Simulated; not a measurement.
# Ag2Hg2As2S6, PBE: a self-consistent calculation at fixed positions

Program: an electronic-structure code (development build), plane waves with its own PAW datasets. The cell matches entry 9000870 of the Crystallography Open Database, at 1.003 times its volume per atom.

## Input

Lengths are in Å, energies in eV and positions fractional. Keys for the starting density, mixing and convergence are left out.

```yaml
crystal:
  lattice:
    - [-7.740085, 0.0, 0.0]
    - [-1.413607, -5.6484, 3.009514]
    - [-1.413607, 5.6484, 3.009514]
  atoms:
    - { symbol: Ag, position: [0.75, 0.9779, 0.0221] }
    - { symbol: Ag, position: [0.25, 0.0221, 0.9779] }
    - { symbol: Hg, position: [0.2109, 0.7083, 0.3415] }
    - { symbol: Hg, position: [0.7109, 0.3415, 0.7083] }
    - { symbol: As, position: [0.7126, 0.6672, 0.3718] }
    - { symbol: As, position: [0.2126, 0.3718, 0.6672] }
    - { symbol: S, position: [0.5786, 0.4229, 0.4407] }
    - { symbol: S, position: [0.0786, 0.4407, 0.4229] }
    - { symbol: S, position: [0.0172, 0.1856, 0.7538] }
    - { symbol: S, position: [0.5172, 0.7538, 0.1856] }
    - { symbol: S, position: [0.5631, 0.0225, 0.7669] }
    - { symbol: S, position: [0.0631, 0.7669, 0.0225] }
kpoints:
  mp_grid: { grid: [3, 4, 4], shift: [0.0, 0.5, 0.5] }
magnetization:
  spin_polarized: false
scf:
  occupations: { method: fermi_dirac }
  lower_state_search: "off"
hamiltonian:
  pseudopotentials: { kind: paw }
  xc: pbe
basis:
  ecutwfc: 420
```

## Result

- Free energy: -57934.0357 eV per cell, -4827.8363 eV per atom (its zero depends on the PAW datasets)
- Energy extrapolated to zero smearing: -57934.0355 eV per cell
- Valence electrons: 144
- k-points at the start of the run: 16
- Spin: not polarised

Electrons near each atom are the smooth valence density's integral over a sphere (radii in Å: Ag 1.40, Hg 1.40, As 1.40, S 1.32). The spheres may overlap, only waves up to 11 Å⁻¹ are summed, and the values aren't ionic charges.

| Atom | Electrons |
|---|---|
| Ag 1 | 18.01 |
| Ag 2 | 18.01 |
| Hg 3 | 18.59 |
| Hg 4 | 18.59 |
| As 5 | 14.14 |
| As 6 | 14.14 |
| S 7 | 5.39 |
| S 8 | 5.39 |
| S 9 | 5.34 |
| S 10 | 5.34 |
| S 11 | 5.38 |
| S 12 | 5.38 |

Long-wave Fourier components of the smooth valence density, as its integral over the cell times exp(-iG·r), in electrons:

| h k l | d, Å | Re | Im |
|---|---|---|---|
| 0 1 -1 | 5.648 | 2.27 | 0.00 |
| 0 0 1 | 5.312 | 2.38 | 4.51 |
| 0 1 0 | 5.312 | 2.38 | 4.51 |
| 1 0 1 | 5.296 | -4.81 | 1.60 |
| 1 1 0 | 5.296 | 4.81 | -1.60 |
| 1 1 -1 | 4.397 | -6.34 | 3.02 |
| 1 -1 1 | 4.397 | 6.34 | -3.02 |
| 1 0 -1 | 3.628 | 6.10 | 0.39 |
| 1 -1 0 | 3.628 | -6.10 | -0.39 |
| 2 0 1 | 3.613 | -4.31 | 11.2 |
| 2 1 0 | 3.613 | -4.31 | 11.2 |
| 2 0 0 | 3.503 | -57.3 | -34.4 |
| 0 1 -2 | 3.192 | 56.0 | 11.8 |
| 0 2 -1 | 3.192 | 56.0 | -11.8 |

This state isn't known to be the ground state.
